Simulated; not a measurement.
# Bi2O4BrSr2, a composed functional: a self-consistent calculation at fixed positions

Program: an electronic-structure code (development build), plane waves with its own PAW datasets. The cell is a crystal's, with a point defect. It was generated, and needn't be a real material.

## Input

Lengths are in Å, energies in eV and positions fractional. Keys for the starting density, mixing and convergence are left out.

```yaml
crystal:
  lattice:
    - [5.686111, -0.040114, -0.082815]
    - [2.887654, -6.493031, -0.106917]
    - [0.081069, -0.057681, -5.465188]
  atoms:
    - { symbol: Bi, position: [0.074677, 0.843435, 0.755132] }
    - { symbol: Bi, position: [0.929744, 0.156534, 0.253461] }
    - { symbol: O, position: [0.24772, 0.994916, 0.000647] }
    - { symbol: O, position: [0.752095, 0.00292, 0.49718] }
    - { symbol: O, position: [0.751966, 0.997498, 0.004418] }
    - { symbol: O, position: [0.239549, 0.007943, 0.492754] }
    - { symbol: Br, position: [0.737452, 0.511432, 0.752953] }
    - { symbol: Sr, position: [0.387717, 0.21357, 0.749423] }
    - { symbol: Sr, position: [0.606512, 0.785422, 0.248767] }
kpoints:
  mp_grid: { grid: [4, 3, 4], shift: [0.0, 0.0, 0.5] }
magnetization:
  spin_polarized: false
scf:
  occupations: { method: fermi_dirac }
  lower_state_search: "off"
hamiltonian:
  pseudopotentials: { kind: paw }
  xc: { exchange: rpw86, correlation: pbe }
total_charge: 1
basis:
  ecutwfc: 420
```

## Result

- Free energy: -37252.7514 eV per cell, -4139.1946 eV per atom (its zero depends on the PAW datasets)
- Energy extrapolated to zero smearing: -37252.7514 eV per cell
- Valence electrons: 80
- k-points at the start of the run: 24
- Spin: not polarised

Electrons near each atom are the smooth valence density's integral over a sphere (radii in Å: Bi 1.40, O 0.95, Br 1.40, Sr 1.40). The spheres may overlap, only waves up to 11 Å⁻¹ are summed, and the values aren't ionic charges.

| Atom | Electrons |
|---|---|
| Bi 1 | 12.76 |
| Bi 2 | 12.84 |
| O 3 | 5.69 |
| O 4 | 5.68 |
| O 5 | 5.68 |
| O 6 | 5.70 |
| Br 7 | 6.05 |
| Sr 8 | 8.08 |
| Sr 9 | 8.11 |

Long-wave Fourier components of the smooth valence density, as its integral over the cell times exp(-iG·r), in electrons:

| h k l | d, Å | Re | Im |
|---|---|---|---|
| 0 1 0 | 6.471 | 34.9 | 0.33 |
| 0 0 1 | 5.463 | 0.27 | 5.04 |
| 1 1 0 | 5.230 | 8.94 | -5.99 |
| 1 0 0 | 5.178 | 9.57 | 4.99 |
| 0 1 1 | 4.217 | -5.11 | -3.96 |
| 0 1 -1 | 4.133 | 5.07 | 6.16 |
| 1 1 1 | 3.846 | -13.0 | 0.13 |
| 1 0 1 | 3.793 | 11.8 | -0.44 |
| 1 0 -1 | 3.724 | -12.1 | 0.19 |
| 1 1 -1 | 3.713 | 12.9 | 0.14 |
| 1 2 0 | 3.459 | 5.90 | 3.77 |
| 1 -1 0 | 3.414 | 7.91 | -3.48 |
| 0 2 0 | 3.236 | 6.35 | -0.73 |
| 1 2 1 | 2.969 | -26.5 | 0.62 |

This state isn't known to be the ground state.
